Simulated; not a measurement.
# Pd4Ta2, a composed functional: a self-consistent calculation at fixed positions

Program: an electronic-structure code (development build), plane waves with its own PAW datasets. The cell is strained, with displaced atoms. It was generated, and needn't be a real material.

## Input

Lengths are in Å, energies in eV and positions fractional. Keys for the starting density, mixing and convergence are left out.

```yaml
crystal:
  lattice:
    - [-0.066429, -0.001087, 3.829648]
    - [5.815275, 0.051412, -0.101519]
    - [1.5243, 4.357334, -1.941408]
  atoms:
    - { symbol: Pd, position: [0.375967, 0.338718, 0.675965] }
    - { symbol: Pd, position: [0.337179, 0.847663, 0.648393] }
    - { symbol: Pd, position: [0.613421, 0.161778, 0.310799] }
    - { symbol: Pd, position: [0.677958, 0.698197, 0.310501] }
    - { symbol: Ta, position: [0.995678, 0.020569, 0.985215] }
    - { symbol: Ta, position: [0.979421, 0.493967, 0.997301] }
kpoints:
  mp_grid: { grid: [5, 4, 4], shift: [0.5, 0.0, 0.5] }
magnetization:
  spin_polarized: false
scf:
  occupations: { method: methfessel_paxton, width: 0.1219 }
  lower_state_search: "off"
hamiltonian:
  pseudopotentials: { kind: paw }
  xc: { exchange: r2scan, correlation: pbesol }
basis:
  ecutwfc: 500
```

## Result

- Free energy: -47890.7364 eV per cell, -7981.7894 eV per atom (its zero depends on the PAW datasets)
- Energy extrapolated to zero smearing: -47890.7356 eV per cell
- Valence electrons: 98
- k-points at the start of the run: 40
- Spin: not polarised

Electrons near each atom are the smooth valence density's integral over a sphere (radii in Å: Pd 1.40, Ta 1.40). The spheres may overlap, only waves up to 11 Å⁻¹ are summed, and the values aren't ionic charges.

| Atom | Electrons |
|---|---|
| Pd 1 | 17.54 |
| Pd 2 | 17.50 |
| Pd 3 | 17.60 |
| Pd 4 | 17.48 |
| Ta 5 | 11.22 |
| Ta 6 | 11.11 |

Long-wave Fourier components of the smooth valence density, as the integral over the cell of the density times exp(-iG·r), in electrons:

| h k l | d, Å | Re | Im |
|---|---|---|---|
| 0 1 0 | 5.483 | 3.91 | -0.67 |
| 0 0 1 | 4.343 | -7.69 | -1.32 |
| 0 1 1 | 4.138 | 0.14 | -5.70 |
| 1 0 -1 | 3.503 | -6.59 | 2.88 |
| 1 0 0 | 3.503 | -16.3 | 1.16 |
| 1 -1 -1 | 3.200 | 0.59 | 2.16 |
| 1 1 0 | 3.102 | -4.44 | 2.27 |
| 0 1 -1 | 2.960 | -4.48 | -0.89 |
| 1 -1 0 | 2.822 | 0.12 | -4.84 |
| 0 2 1 | 2.770 | -11.3 | 0.49 |
| 1 1 -1 | 2.754 | -0.71 | -8.95 |
| 0 2 0 | 2.742 | -10.6 | 2.64 |
| 1 -1 -2 | 2.385 | -1.80 | 0.40 |
| 1 -2 -1 | 2.354 | 45.5 | 2.99 |

This state isn't known to be the ground state.
